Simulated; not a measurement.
# C4O4, r2SCAN: a self-consistent calculation at fixed positions

Program: an electronic-structure code (development build), plane waves with its own PAW datasets. The cell is strained, with displaced atoms. It was generated, and needn't be a real material.

## Input

Lengths are in Å, energies in eV and positions fractional. Keys for the starting density, mixing and convergence are left out.

```yaml
crystal:
  lattice:
    - [5.60345474, 0.0414741, 0.01997172]
    - [0.0414741, 5.67328068, 0.03033004]
    - [0.01997172, 0.03033004, 5.72253859]
  atoms:
    - { symbol: C, position: [0.95547326, 0.96082261, 0.96275797] }
    - { symbol: C, position: [0.54755562, 0.04724811, 0.45673922] }
    - { symbol: C, position: [0.45328405, 0.53338625, 0.03140662] }
    - { symbol: C, position: [0.04900744, 0.47608, 0.52529109] }
    - { symbol: O, position: [0.06169649, 0.06664694, 0.07365973] }
    - { symbol: O, position: [0.44662818, 0.93069359, 0.57432078] }
    - { symbol: O, position: [0.56198232, 0.43892683, 0.92999625] }
    - { symbol: O, position: [0.9263647, 0.57404256, 0.42815318] }
kpoints:
  mp_grid: { grid: [3, 3, 3], shift: [0.5, 0.5, 0.0] }
magnetization:
  spin_polarized: false
scf:
  occupations: { method: fermi_dirac }
  lower_state_search: "off"
hamiltonian:
  pseudopotentials: { kind: paw }
  xc: r2scan
basis:
  ecutwfc: 500
```

## Result

- Free energy: -3271.1323 eV per cell, -408.8915 eV per atom (its zero depends on the PAW datasets)
- Energy extrapolated to zero smearing: -3271.1323 eV per cell
- Valence electrons: 40
- k-points at the start of the run: 14
- Spin: not polarised

Electrons near each atom are the smooth valence density's integral over a sphere (radii in Å: C 1.06, O 0.95). The spheres may overlap, only waves up to 11 Å⁻¹ are summed, and the values aren't ionic charges.

| Atom | Electrons |
|---|---|
| C 1 | 5.10 |
| C 2 | 4.92 |
| C 3 | 5.58 |
| C 4 | 5.29 |
| O 5 | 6.14 |
| O 6 | 6.08 |
| O 7 | 6.31 |
| O 8 | 6.21 |

Long-wave Fourier components of the smooth valence density, as its integral over the cell times exp(-iG·r), in electrons:

| h k l | d, Å | Re | Im |
|---|---|---|---|
| 0 0 1 | 5.722 | 0.06 | -0.29 |
| 0 1 0 | 5.673 | -0.19 | 0.54 |
| 1 0 0 | 5.603 | -0.28 | 0.53 |
| 0 1 1 | 4.050 | -0.32 | -4.79 |
| 1 0 1 | 4.017 | 0.11 | -6.15 |
| 1 1 0 | 4.016 | 0.04 | -3.27 |
| 0 1 -1 | 4.007 | 0.29 | -4.79 |
| 1 0 -1 | 3.990 | -0.03 | 5.14 |
| 1 -1 0 | 3.957 | 0.57 | -3.92 |
| 1 1 1 | 3.307 | 22.6 | 0.64 |
| 1 1 -1 | 3.268 | 22.4 | -1.48 |
| 1 -1 -1 | 3.259 | 22.5 | 1.23 |
| 1 -1 1 | 3.251 | 21.8 | -0.65 |
| 0 0 2 | 2.861 | 17.7 | 0.34 |

This state isn't known to be the ground state.
